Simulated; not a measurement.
# SnGe2Cl6, HSE06: a self-consistent calculation at fixed positions

Program: an electronic-structure code (development build), plane waves with its own PAW datasets. The cell is a known structure type with other elements put in, at an estimated volume. It was generated, and needn't be a real material.

## Input

Lengths are in Å, energies in eV and positions fractional. Keys for the starting density, mixing and convergence are left out.

```yaml
crystal:
  lattice:
    - [0.0, 4.901124, 4.901124]
    - [4.901124, 0.0, 4.901124]
    - [4.901124, 4.901124, 0.0]
  atoms:
    - { symbol: Sn, position: [0.0, 0.0, 0.0] }
    - { symbol: Ge, position: [0.25, 0.25, 0.25] }
    - { symbol: Ge, position: [0.75, 0.75, 0.75] }
    - { symbol: Cl, position: [0.76, 0.24, 0.24] }
    - { symbol: Cl, position: [0.24, 0.76, 0.24] }
    - { symbol: Cl, position: [0.24, 0.76, 0.76] }
    - { symbol: Cl, position: [0.76, 0.24, 0.76] }
    - { symbol: Cl, position: [0.24, 0.24, 0.76] }
    - { symbol: Cl, position: [0.76, 0.76, 0.24] }
kpoints:
  mp_grid: { grid: [2, 2, 2], shift: [0, 0, 0] }
magnetization:
  spin_polarized: false
scf:
  occupations: { method: fermi_dirac }
hamiltonian:
  pseudopotentials: { kind: paw }
  xc: hse06
basis:
  ecutwfc: 420
```

## Result

The hybrid ran on the mesh above. Its free energy and density were then corrected to a 3×3×3 mesh, by adding the change that a PBE run showed between the two meshes.

- Free energy: -21102.2234 eV per cell, -2344.6915 eV per atom (its zero depends on the PAW datasets)
- Valence electrons: 84
- k-points at the start of the run: 3
- Spin: not polarised

Electrons near each atom are the smooth valence density's integral over a sphere (radii in Å: Sn 1.40, Ge 1.40, Cl 1.28). The spheres may overlap, only waves up to 11 Å⁻¹ are summed, and the values aren't ionic charges.

| Atom | Electrons |
|---|---|
| Sn 1 | 12.54 |
| Ge 2 | 12.05 |
| Ge 3 | 12.05 |
| Cl 4 | 6.25 |
| Cl 5 | 6.25 |
| Cl 6 | 6.25 |
| Cl 7 | 6.25 |
| Cl 8 | 6.25 |
| Cl 9 | 6.25 |

Long-wave Fourier components of the smooth valence density, as its integral over the cell times exp(-iG·r), in electrons:

| h k l | d, Å | Re | Im |
|---|---|---|---|
| 0 1 0 | 5.659 | 13.7 | 0.00 |
| 1 0 0 | 5.659 | 13.7 | 0.00 |
| 0 0 1 | 5.659 | 13.7 | 0.00 |
| 1 1 1 | 5.659 | 13.7 | 0.00 |
| 0 1 1 | 4.901 | -1.43 | 0.00 |
| 1 0 1 | 4.901 | -1.43 | 0.00 |
| 1 1 0 | 4.901 | -1.43 | 0.00 |
| 1 -1 0 | 3.466 | 21.0 | 0.00 |
| 1 2 1 | 3.466 | 21.0 | 0.00 |
| 2 1 1 | 3.466 | 21.0 | 0.00 |
| 0 1 -1 | 3.466 | 21.0 | 0.00 |
| 1 0 -1 | 3.466 | 21.0 | 0.00 |
| 1 1 2 | 3.466 | 21.0 | 0.00 |
| 0 2 1 | 2.955 | 7.50 | 0.00 |

This state isn't known to be the ground state.
